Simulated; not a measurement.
# Cd2Zn2Zr2S2Ge2, r2SCAN: a self-consistent calculation at fixed positions

Program: an electronic-structure code (development build), plane waves with its own PAW datasets. The cell is a stack of two films. It was generated, and needn't be a real material.

## Input

Lengths are in Å, energies in eV and positions fractional. Keys for the starting density, mixing and convergence are left out.

```yaml
crystal:
  lattice:
    - [3.411574, -0.123943, 0.045976]
    - [0.123943, -3.386073, 0.138219]
    - [0.20774, -0.62453, 15.931432]
  atoms:
    - { symbol: Cd, position: [0.412644, 0.922877, 0.139749] }
    - { symbol: Cd, position: [0.425912, 0.911697, 0.319668] }
    - { symbol: Zn, position: [0.920386, 0.417455, 0.046435] }
    - { symbol: Zn, position: [0.91906, 0.430479, 0.227144] }
    - { symbol: Zr, position: [0.631812, 0.097974, 0.620577] }
    - { symbol: Zr, position: [0.140573, 0.594321, 0.881853] }
    - { symbol: S, position: [0.620266, 0.086731, 0.823336] }
    - { symbol: S, position: [0.134862, 0.599995, 0.680219] }
    - { symbol: Ge, position: [0.134385, 0.099785, 0.460181] }
    - { symbol: Ge, position: [0.639976, 0.615942, 0.461187] }
kpoints:
  mp_grid: { grid: [5, 5, 2], shift: [0.5, 0.0, 0.5] }
magnetization:
  spin_polarized: false
scf:
  occupations: { method: fermi_dirac, width: 0.0233 }
  lower_state_search: "off"
hamiltonian:
  pseudopotentials: { kind: paw }
  xc: r2scan
basis:
  ecutwfc: 500
```

## Result

- Free energy: -41998.3197 eV per cell, -4199.8320 eV per atom (its zero depends on the PAW datasets)
- Energy extrapolated to zero smearing: -41998.3164 eV per cell
- Valence electrons: 128
- k-points at the start of the run: 25
- Spin: not polarised

Electrons near each atom are the smooth valence density's integral over a sphere (radii in Å: Cd 1.40, Zn 1.40, Zr 1.40, S 1.32, Ge 1.40). The spheres may overlap, only waves up to 11 Å⁻¹ are summed, and the values aren't ionic charges.

| Atom | Electrons |
|---|---|
| Cd 1 | 18.86 |
| Cd 2 | 18.95 |
| Zn 3 | 11.18 |
| Zn 4 | 11.26 |
| Zr 5 | 10.06 |
| Zr 6 | 10.04 |
| S 7 | 5.59 |
| S 8 | 5.57 |
| Ge 9 | 13.44 |
| Ge 10 | 13.45 |

Long-wave Fourier components of the smooth valence density, as its integral over the cell times exp(-iG·r), in electrons:

| h k l | d, Å | Re | Im |
|---|---|---|---|
| 0 0 1 | 15.890 | -9.23 | -28.4 |
| 0 0 2 | 7.945 | 1.20 | -0.89 |
| 0 0 3 | 5.296 | -13.7 | -6.62 |
| 0 0 4 | 3.972 | -10.2 | 5.66 |
| 1 0 0 | 3.404 | -9.81 | -5.58 |
| 0 1 0 | 3.372 | 9.85 | 7.05 |
| 0 1 1 | 3.352 | -4.91 | -11.3 |
| 1 0 1 | 3.344 | 4.63 | 7.73 |
| 1 0 -1 | 3.314 | 16.1 | -13.4 |
| 0 1 -1 | 3.247 | -18.6 | 9.93 |
| 0 1 2 | 3.195 | -15.9 | -8.10 |
| 0 0 5 | 3.178 | -16.0 | -23.6 |
| 1 0 2 | 3.154 | 16.8 | 6.03 |
| 1 0 -2 | 3.104 | 2.43 | 4.11 |

This state isn't known to be the ground state.
